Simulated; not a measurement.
# CuCrS2, r2SCAN: a self-consistent calculation at fixed positions

Program: an electronic-structure code (development build), plane waves with its own PAW datasets. The cell matches entry 9012112 of the Crystallography Open Database, at 0.995 times its volume per atom.

## Input

Lengths are in Å, energies in eV and positions fractional. Keys for the starting density, mixing and convergence are left out.

```yaml
crystal:
  lattice:
    - [1.73367696, 1.00093785, 6.19559874]
    - [-1.73367696, 1.00093785, 6.19559874]
    - [0.0, -2.00187571, 6.19559874]
  atoms:
    - { symbol: Cu, position: [0.1475, 0.1475, 0.1475], spin: 1.0 }
    - { symbol: Cr, position: [0.0, 0.0, 0.0], spin: -3.0 }
    - { symbol: S, position: [0.2661, 0.2661, 0.2661], spin: 0.0 }
    - { symbol: S, position: [0.7417, 0.7417, 0.7417], spin: 0.0 }
kpoints:
  mp_grid: { grid: [6, 6, 6], shift: [0.5, 0.5, 0.5] }
magnetization:
  spin_polarized: true
scf:
  occupations: { method: fermi_dirac }
hamiltonian:
  pseudopotentials: { kind: paw }
  xc: r2scan
basis:
  ecutwfc: 500
```

## Result

- Free energy: -11828.6161 eV per cell, -2957.1540 eV per atom (its zero depends on the PAW datasets)
- Energy extrapolated to zero smearing: -11828.6152 eV per cell
- Valence electrons: 45
- k-points at the start of the run: 28
- Spin: collinear
- Total spin moment of the cell: about -3.0 μB

Electrons near each atom are the smooth valence density's integral over a sphere (radii in Å: Cu 1.40, Cr 1.40, S 1.32). The spheres may overlap, only waves up to 11 Å⁻¹ are summed, and the values aren't ionic charges. The spin moments are the program's own, from other spheres that don't overlap.

| Atom | Electrons | Spin moment, μB |
|---|---|---|
| Cu 1 | 18.62 | 0.00 |
| Cr 2 | 13.46 | -2.71 |
| S 3 | 5.58 | 0.06 |
| S 4 | 5.59 | 0.01 |

Long-wave Fourier components of the smooth valence density, as its integral over the cell times exp(-iG·r), in electrons:

| h k l | d, Å | Re | Im |
|---|---|---|---|
| 1 1 1 | 6.196 | -1.80 | -6.37 |
| 2 2 2 | 3.098 | 15.7 | 10.5 |
| 0 1 0 | 2.964 | 17.6 | -11.6 |
| 0 0 1 | 2.964 | 17.6 | -11.6 |
| 1 0 0 | 2.964 | 17.6 | -11.6 |
| 0 1 1 | 2.857 | 0.30 | -13.5 |
| 1 0 1 | 2.857 | 0.30 | -13.5 |
| 1 1 0 | 2.857 | 0.30 | -13.5 |
| 1 2 1 | 2.522 | 0.42 | 6.82 |
| 1 1 2 | 2.522 | 0.42 | 6.82 |
| 2 1 1 | 2.522 | 0.42 | 6.82 |
| 1 2 2 | 2.336 | 5.58 | 12.9 |
| 2 2 1 | 2.336 | 5.58 | 12.9 |
| 2 1 2 | 2.336 | 5.58 | 12.9 |

This state isn't known to be the ground state.
